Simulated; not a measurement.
# La3Mg3Tl3, r2SCAN: a self-consistent calculation at fixed positions

Program: an electronic-structure code (development build), plane waves with its own PAW datasets. The cell is a crystal's, with a point defect. It was generated, and needn't be a real material.

## Input

Lengths are in Å, energies in eV and positions fractional. Keys for the starting density, mixing and convergence are left out.

```yaml
crystal:
  lattice:
    - [7.881869, -0.008863, 0.015398]
    - [-3.94861, 6.946627, -0.031532]
    - [0.009417, -0.016831, 4.805099]
  atoms:
    - { symbol: La, position: [0.420836, 0.980902, 0.046368] }
    - { symbol: La, position: [0.583964, 0.575792, 0.982735] }
    - { symbol: Mg, position: [0.016995, 0.436753, 0.99944] }
    - { symbol: Mg, position: [0.746442, 0.978044, 0.461787] }
    - { symbol: La, position: [0.204046, 0.223268, 0.491106] }
    - { symbol: Mg, position: [0.983728, 0.741057, 0.51342] }
    - { symbol: Tl, position: [0.002631, 0.046949, 0.99491] }
    - { symbol: Tl, position: [0.659842, 0.344338, 0.51875] }
    - { symbol: Tl, position: [0.31399, 0.657058, 0.520618] }
kpoints:
  mp_grid: { grid: [3, 3, 4], shift: [0.0, 0.5, 0.0] }
magnetization:
  spin_polarized: false
scf:
  occupations: { method: gaussian, width: 0.2826 }
  lower_state_search: "off"
hamiltonian:
  pseudopotentials: { kind: paw }
  xc: r2scan
basis:
  ecutwfc: 500
```

## Result

- Free energy: -58950.9813 eV per cell, -6550.1090 eV per atom (its zero depends on the PAW datasets)
- Energy extrapolated to zero smearing: -58950.8893 eV per cell
- Valence electrons: 102
- k-points at the start of the run: 19
- Spin: not polarised

Electrons near each atom are the smooth valence density's integral over a sphere (radii in Å: La 1.40, Mg 1.40, Tl 1.40). The spheres may overlap, only waves up to 11 Å⁻¹ are summed, and the values aren't ionic charges.

| Atom | Electrons |
|---|---|
| La 1 | 8.14 |
| La 2 | 8.16 |
| Mg 3 | 8.71 |
| Mg 4 | 8.90 |
| La 5 | 8.37 |
| Mg 6 | 8.84 |
| Tl 7 | 11.57 |
| Tl 8 | 11.43 |
| Tl 9 | 11.47 |

Long-wave Fourier components of the smooth valence density, as the integral over the cell of the density times exp(-iG·r), in electrons:

| h k l | d, Å | Re | Im |
|---|---|---|---|
| 0 1 0 | 6.942 | 0.75 | -0.05 |
| 1 -1 0 | 6.861 | 2.91 | 3.92 |
| 1 0 0 | 6.848 | 6.02 | -0.16 |
| 0 0 1 | 4.805 | -11.5 | -0.11 |
| 1 -2 0 | 3.995 | 13.7 | 10.1 |
| 1 1 0 | 3.987 | 9.34 | 1.06 |
| 0 1 -1 | 3.964 | 4.07 | -0.43 |
| 1 -1 1 | 3.948 | 5.56 | 5.08 |
| 2 -1 0 | 3.941 | 14.3 | 5.01 |
| 0 1 1 | 3.938 | 2.41 | -10.8 |
| 1 0 -1 | 3.933 | 5.21 | -3.83 |
| 1 0 1 | 3.933 | 6.37 | -2.17 |
| 1 -1 -1 | 3.923 | 1.68 | 3.33 |
| 0 2 0 | 3.471 | 8.47 | -2.30 |

This state isn't known to be the ground state.
